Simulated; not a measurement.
# SbCdAgZn3Sc3, PBE: a self-consistent calculation at fixed positions

Program: an electronic-structure code (development build), plane waves with its own PAW datasets. The cell is a stack of two films. It was generated, and needn't be a real material.

## Input

Lengths are in Å, energies in eV and positions fractional. Keys for the starting density, mixing and convergence are left out.

```yaml
crystal:
  lattice:
    - [3.959624, -0.025472, -0.030944]
    - [-1.107274, -3.676236, 0.028363]
    - [-0.107205, -0.073253, 13.554758]
  atoms:
    - { symbol: Sb, position: [0.557579, 0.330825, 0.08326] }
    - { symbol: Cd, position: [0.9068, 0.006696, 0.249317] }
    - { symbol: Ag, position: [0.221752, 0.69072, 0.162721] }
    - { symbol: Zn, position: [0.658249, 0.649268, 0.41681] }
    - { symbol: Zn, position: [0.681876, 0.632656, 0.619509] }
    - { symbol: Zn, position: [0.649996, 0.631787, 0.812621] }
    - { symbol: Sc, position: [0.195326, 0.151208, 0.515416] }
    - { symbol: Sc, position: [0.169292, 0.117919, 0.712443] }
    - { symbol: Sc, position: [0.193854, 0.136673, 0.906945] }
kpoints:
  mp_grid: { grid: [5, 5, 2], shift: [0.5, 0.5, 0.0] }
magnetization:
  spin_polarized: false
scf:
  occupations: { method: fermi_dirac }
  lower_state_search: "off"
hamiltonian:
  pseudopotentials: { kind: paw }
  xc: pbe
basis:
  ecutwfc: 420
```

## Result

- Free energy: -38690.9711 eV per cell, -4298.9968 eV per atom (its zero depends on the PAW datasets)
- Energy extrapolated to zero smearing: -38690.8598 eV per cell
- Valence electrons: 123
- k-points at the start of the run: 26
- Spin: not polarised

Electrons near each atom are the smooth valence density's integral over a sphere (radii in Å: Sb 1.40, Cd 1.40, Ag 1.40, Zn 1.40, Sc 1.40). The spheres may overlap, only waves up to 11 Å⁻¹ are summed, and the values aren't ionic charges.

| Atom | Electrons |
|---|---|
| Sb 1 | 13.31 |
| Cd 2 | 18.93 |
| Ag 3 | 18.49 |
| Zn 4 | 11.15 |
| Zn 5 | 11.41 |
| Zn 6 | 11.39 |
| Sc 7 | 9.54 |
| Sc 8 | 9.73 |
| Sc 9 | 9.57 |

Long-wave Fourier components of the smooth valence density, as its integral over the cell times exp(-iG·r), in electrons:

| h k l | d, Å | Re | Im |
|---|---|---|---|
| 0 0 1 | 13.553 | 3.88 | -12.4 |
| 0 0 2 | 6.777 | -16.5 | -18.1 |
| 0 0 3 | 4.518 | -22.8 | 1.93 |
| 1 0 0 | 3.799 | -0.42 | 1.41 |
| 0 1 0 | 3.683 | 1.29 | 8.43 |
| 1 0 -1 | 3.669 | -3.13 | -1.55 |
| 1 0 1 | 3.646 | -3.07 | -21.5 |
| 0 1 1 | 3.564 | 5.77 | -14.4 |
| 0 1 -1 | 3.545 | -8.75 | -0.08 |
| 0 0 4 | 3.388 | -6.19 | 8.13 |
| 1 0 -2 | 3.330 | -6.06 | -5.89 |
| 1 0 2 | 3.297 | -26.6 | -2.80 |
| 0 1 2 | 3.251 | -10.8 | -6.72 |
| 0 1 -2 | 3.221 | -13.1 | -19.4 |

This state isn't known to be the ground state.
